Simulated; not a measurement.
# Yb4OCl2, PBE: a self-consistent calculation at fixed positions

Program: an electronic-structure code (development build), plane waves with its own PAW datasets. The cell is a known structure type with other elements put in, at an estimated volume. It was generated, and needn't be a real material.

## Input

Lengths are in Å, energies in eV and positions fractional. Keys for the starting density, mixing and convergence are left out.

```yaml
crystal:
  lattice:
    - [0.0, 4.57088672, 0.0]
    - [4.57088672, 0.0, 0.0]
    - [2.28544286, 2.28544286, -7.34140302]
  atoms:
    - { symbol: Yb, position: [0.5, 0.0, 0.0], spin: 1.0 }
    - { symbol: Yb, position: [0.0, 0.5, 0.0], spin: 1.0 }
    - { symbol: Yb, position: [0.1553, 0.1553, 0.6894], spin: 1.0 }
    - { symbol: Yb, position: [0.8447, 0.8447, 0.3106], spin: 1.0 }
    - { symbol: O, position: [0.0, 0.0, 0.0] }
    - { symbol: Cl, position: [0.3539, 0.3539, 0.2922] }
    - { symbol: Cl, position: [0.6461, 0.6461, 0.7078] }
kpoints:
  mp_grid: { grid: [4, 4, 3], shift: [0.5, 0.5, 0.0] }
magnetization:
  spin_polarized: true
scf:
  occupations: { method: gaussian, width: 0.0778 }
hamiltonian:
  pseudopotentials: { kind: paw }
  xc: pbe
basis:
  ecutwfc: 420
```

## Result

- Free energy: -57911.0708 eV per cell, -8273.0101 eV per atom (its zero depends on the PAW datasets)
- Energy extrapolated to zero smearing: -57911.0611 eV per cell
- Valence electrons: 116
- k-points at the start of the run: 16
- Spin: collinear
- Total spin moment of the cell: about 0.9 μB

Electrons near each atom are the smooth valence density's integral over a sphere (radii in Å: Yb 1.40, O 0.95, Cl 1.28). The spheres may overlap, only waves up to 11 Å⁻¹ are summed, and the values aren't ionic charges. The spin moments are the program's own, from other spheres that don't overlap.

| Atom | Electrons | Spin moment, μB |
|---|---|---|
| Yb 1 | 22.34 | 0.04 |
| Yb 2 | 22.34 | 0.04 |
| Yb 3 | 22.14 | 0.03 |
| Yb 4 | 22.14 | 0.03 |
| O 5 | 5.78 | 0.02 |
| Cl 6 | 6.19 | 0.02 |
| Cl 7 | 6.19 | 0.02 |

Long-wave Fourier components of the smooth valence density, as its integral over the cell times exp(-iG·r), in electrons:

| h k l | d, Å | Re | Im |
|---|---|---|---|
| 0 0 1 | 7.341 | 30.4 | 0.00 |
| 0 1 0 | 4.364 | 21.1 | 0.00 |
| 0 1 1 | 4.364 | 21.1 | 0.00 |
| 1 0 0 | 4.364 | 21.1 | 0.00 |
| 1 0 1 | 4.364 | 21.1 | 0.00 |
| 0 0 2 | 3.671 | 7.53 | 0.00 |
| 0 1 2 | 3.341 | -22.0 | 0.00 |
| 0 1 -1 | 3.341 | -22.0 | 0.00 |
| 1 0 2 | 3.341 | -22.0 | 0.00 |
| 1 0 -1 | 3.341 | -22.0 | 0.00 |
| 1 1 1 | 3.232 | 12.3 | 0.00 |
| 1 -1 0 | 3.232 | 12.2 | 0.00 |
| 1 1 0 | 2.958 | -42.1 | 0.00 |
| 1 1 2 | 2.958 | -42.1 | 0.00 |

This state isn't known to be the ground state.
